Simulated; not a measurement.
# NCH5, r2SCAN: a self-consistent calculation at fixed positions

Program: an electronic-structure code (development build), plane waves with its own PAW datasets. The system is an isolated atom, molecule or cluster in a periodic box.

## Input

Lengths are in Å, energies in eV and positions fractional. Keys for the starting density, mixing and convergence are left out.

```yaml
crystal:
  lattice:
    - [10.88751, 0.0, 0.0]
    - [0.0, 11.380307, 0.0]
    - [0.0, 0.0, 10.307024]
  atoms:
    - { symbol: "N", position: [0.462408047, 0.554657852, 0.48291899] }
    - { symbol: C, position: [0.52906762, 0.449405743, 0.517617862] }
    - { symbol: H, position: [0.517554308, 0.619727792, 0.441829462] }
    - { symbol: H, position: [0.397484318, 0.530891533, 0.419870393] }
    - { symbol: H, position: [0.553833193, 0.408114218, 0.426694233] }
    - { symbol: H, position: [0.472951178, 0.380272208, 0.555749997] }
    - { symbol: H, position: [0.602515682, 0.468446893, 0.580129607] }
kpoints:
  mp_grid: { grid: [1, 1, 1], shift: [0.0, 0.0, 0.0] }
magnetization:
  spin_polarized: false
scf:
  occupations: { method: fermi_dirac }
  lower_state_search: "off"
hamiltonian:
  pseudopotentials: { kind: paw }
  xc: r2scan
basis:
  ecutwfc: 500
```

## Result

- Free energy: -716.9951 eV per cell, -102.4279 eV per atom (its zero depends on the PAW datasets)
- Energy extrapolated to zero smearing: -716.9951 eV per cell
- Valence electrons: 14
- k-points at the start of the run: 1
- Spin: not polarised

Electrons near each atom are the smooth valence density's integral over a sphere (radii in Å: N 1.02, C 1.06, H 0.66). The spheres may overlap, only waves up to 11 Å⁻¹ are summed, and the values aren't ionic charges.

| Atom | Electrons |
|---|---|
| N 1 | 5.50 |
| C 2 | 4.82 |
| H 3 | 0.92 |
| H 4 | 1.01 |
| H 5 | 0.91 |
| H 6 | 0.91 |
| H 7 | 0.94 |

Long-wave Fourier components of the smooth valence density, as its integral over the cell times exp(-iG·r), in electrons:

| h k l | d, Å | Re | Im |
|---|---|---|---|
| 0 1 0 | 11.380 | -12.4 | -0.05 |
| 1 0 0 | 10.887 | -12.9 | -0.23 |
| 0 0 1 | 10.307 | -13.0 | -0.41 |
| 1 1 0 | 7.867 | 12.2 | 0.25 |
| 1 -1 0 | 7.867 | 10.5 | 0.18 |
| 0 1 1 | 7.639 | 12.1 | 0.34 |
| 0 1 -1 | 7.639 | 10.9 | -0.35 |
| 1 0 1 | 7.485 | 11.5 | 0.64 |
| 1 0 -1 | 7.485 | 12.4 | -0.13 |
| 1 1 1 | 6.254 | -11.5 | -0.64 |
| 1 1 -1 | 6.254 | -11.2 | 0.20 |
| 1 -1 1 | 6.254 | -8.74 | -0.49 |
| 1 -1 -1 | 6.254 | -10.7 | 0.00 |
| 0 2 0 | 5.690 | 8.34 | -0.05 |

This state isn't known to be the ground state.
